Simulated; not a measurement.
# Cl4Rb2Cu, PBE with spin-orbit coupling: a self-consistent calculation at fixed positions

Program: an electronic-structure code (development build), plane waves with its own PAW datasets. The cell is a known structure type with other elements put in, at an estimated volume. It was generated, and needn't be a real material.

## Input

Lengths are in Å, energies in eV and positions fractional. Keys for the starting density, mixing and convergence are left out.

```yaml
crystal:
  lattice:
    - [0.0, 5.06327743, 0.0]
    - [5.06327743, 0.0, 0.0]
    - [2.53163921, 2.53163921, -8.09121826]
  atoms:
    - { symbol: Cl, position: [0.1546, 0.1546, 0.6908] }
    - { symbol: Cl, position: [0.8454, 0.8454, 0.3092] }
    - { symbol: Rb, position: [0.3551, 0.3551, 0.2898] }
    - { symbol: Rb, position: [0.6449, 0.6449, 0.7102] }
    - { symbol: Cl, position: [0.5, 0.0, 0.0] }
    - { symbol: Cl, position: [0.0, 0.5, 0.0] }
    - { symbol: Cu, position: [0.0, 0.0, 0.0], spin: 1, spin_axis: [0.28613, 0.28613, -0.91447] }
kpoints:
  mp_grid: { grid: [4, 4, 3], shift: [0.5, 0.5, 0.0] }
magnetization:
  noncollinear: true
  spin_orbit: true
scf:
  occupations: { method: cold, width: 0.0754 }
hamiltonian:
  pseudopotentials: { kind: paw_fr }
  xc: pbe
basis:
  ecutwfc: 420
```

## Result

- Free energy: -17488.6638 eV per cell, -2498.3805 eV per atom (its zero depends on the PAW datasets)
- Energy extrapolated to zero smearing: -17488.6643 eV per cell
- Valence electrons: 65
- k-points at the start of the run: 16
- Spin: spinor wavefunctions
- Total spin moment of the cell: about (0.3, 0.3, -0.9) μB

Electrons near each atom are the smooth valence density's integral over a sphere (radii in Å: Cl 1.28, Rb 1.40, Cu 1.40). The spheres may overlap, only waves up to 11 Å⁻¹ are summed, and the values aren't ionic charges. The spin moments are the program's own, under a smooth weight round each atom that overlaps its neighbours', so an atom can show some of a neighbour's spin and they needn't add up to the total.

| Atom | Electrons | Spin moment (x, y, z), μB |
|---|---|---|
| Cl 1 | 6.18 | 0.02, 0.02, -0.08 |
| Cl 2 | 6.18 | 0.02, 0.02, -0.08 |
| Rb 3 | 7.45 | 0.00, 0.00, 0.00 |
| Rb 4 | 7.45 | 0.00, 0.00, 0.00 |
| Cl 5 | 6.20 | 0.03, 0.03, -0.09 |
| Cl 6 | 6.20 | 0.03, 0.03, -0.09 |
| Cu 7 | 18.11 | 0.15, 0.15, -0.48 |

Long-wave Fourier components of the smooth valence density, as its integral over the cell times exp(-iG·r), in electrons:

| h k l | d, Å | Re | Im |
|---|---|---|---|
| 0 0 1 | 8.091 | 22.4 | 0.00 |
| 0 1 1 | 4.832 | 15.1 | 0.00 |
| 1 0 1 | 4.832 | 15.1 | 0.00 |
| 0 1 0 | 4.832 | 15.1 | 0.00 |
| 1 0 0 | 4.832 | 15.1 | 0.00 |
| 0 0 2 | 4.046 | 8.56 | 0.00 |
| 0 1 2 | 3.692 | 16.3 | 0.00 |
| 1 0 2 | 3.692 | 16.3 | 0.00 |
| 0 1 -1 | 3.692 | 16.3 | 0.00 |
| 1 0 -1 | 3.692 | 16.3 | 0.00 |
| 1 -1 0 | 3.580 | 25.6 | 0.00 |
| 1 1 1 | 3.580 | 25.6 | 0.00 |
| 1 1 2 | 3.274 | 1.82 | 0.00 |
| 1 -1 1 | 3.274 | 1.82 | 0.00 |

This state isn't known to be the ground state.
